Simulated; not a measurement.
# O2Na2H2, PBE: a self-consistent calculation at fixed positions

Program: an electronic-structure code (development build), plane waves with its own PAW datasets. The cell is strained, with displaced atoms. It was generated, and needn't be a real material.

## Input

Lengths are in Å, energies in eV and positions fractional. Keys for the starting density, mixing and convergence are left out.

```yaml
crystal:
  lattice:
    - [3.415927, -0.025752, -0.000325]
    - [-0.025707, 3.507318, 0.055291]
    - [1.367769, 0.081754, 6.135018]
  atoms:
    - { symbol: O, position: [0.953584, 0.221381, 0.21836] }
    - { symbol: O, position: [0.067161, 0.757753, 0.772336] }
    - { symbol: Na, position: [0.477096, 0.238835, 0.85034] }
    - { symbol: Na, position: [0.516461, 0.712177, 0.15849] }
    - { symbol: H, position: [0.673493, 0.280255, 0.389439] }
    - { symbol: H, position: [0.306356, 0.742849, 0.620258] }
kpoints:
  mp_grid: { grid: [5, 5, 3], shift: [0.0, 0.0, 0.0] }
magnetization:
  spin_polarized: false
scf:
  occupations: { method: fermi_dirac, width: 0.0126 }
  lower_state_search: "off"
hamiltonian:
  pseudopotentials: { kind: paw }
  xc: pbe
basis:
  ecutwfc: 420
```

## Result

- Free energy: -4139.7799 eV per cell, -689.9633 eV per atom (its zero depends on the PAW datasets)
- Energy extrapolated to zero smearing: -4139.7799 eV per cell
- Valence electrons: 32
- k-points at the start of the run: 38
- Spin: not polarised

Electrons near each atom are the smooth valence density's integral over a sphere (radii in Å: O 0.95, Na 1.40, H 0.66). The spheres may overlap, only waves up to 11 Å⁻¹ are summed, and the values aren't ionic charges.

| Atom | Electrons |
|---|---|
| O 1 | 5.53 |
| O 2 | 5.64 |
| Na 3 | 8.34 |
| Na 4 | 8.33 |
| H 5 | 0.58 |
| H 6 | 0.77 |

Long-wave Fourier components of the smooth valence density, as its integral over the cell times exp(-iG·r), in electrons:

| h k l | d, Å | Re | Im |
|---|---|---|---|
| 0 0 1 | 6.133 | 9.91 | -0.14 |
| 0 1 0 | 3.506 | -0.17 | -0.08 |
| 1 0 0 | 3.334 | -4.96 | -0.90 |
| 1 0 1 | 3.240 | -0.54 | -0.07 |
| 0 1 1 | 3.085 | 0.86 | 0.55 |
| 0 0 2 | 3.067 | -13.5 | -0.23 |
| 0 1 -1 | 3.004 | -1.62 | -1.80 |
| 1 0 -1 | 2.693 | -10.4 | -0.31 |
| 1 0 2 | 2.551 | -0.93 | -0.14 |
| 1 -1 0 | 2.442 | -0.09 | -0.20 |
| 1 1 0 | 2.391 | 3.66 | -0.05 |
| 1 -1 1 | 2.385 | 17.7 | -2.43 |
| 1 1 1 | 2.374 | -16.1 | -1.59 |
| 0 1 2 | 2.344 | 8.97 | 0.61 |

This state isn't known to be the ground state.
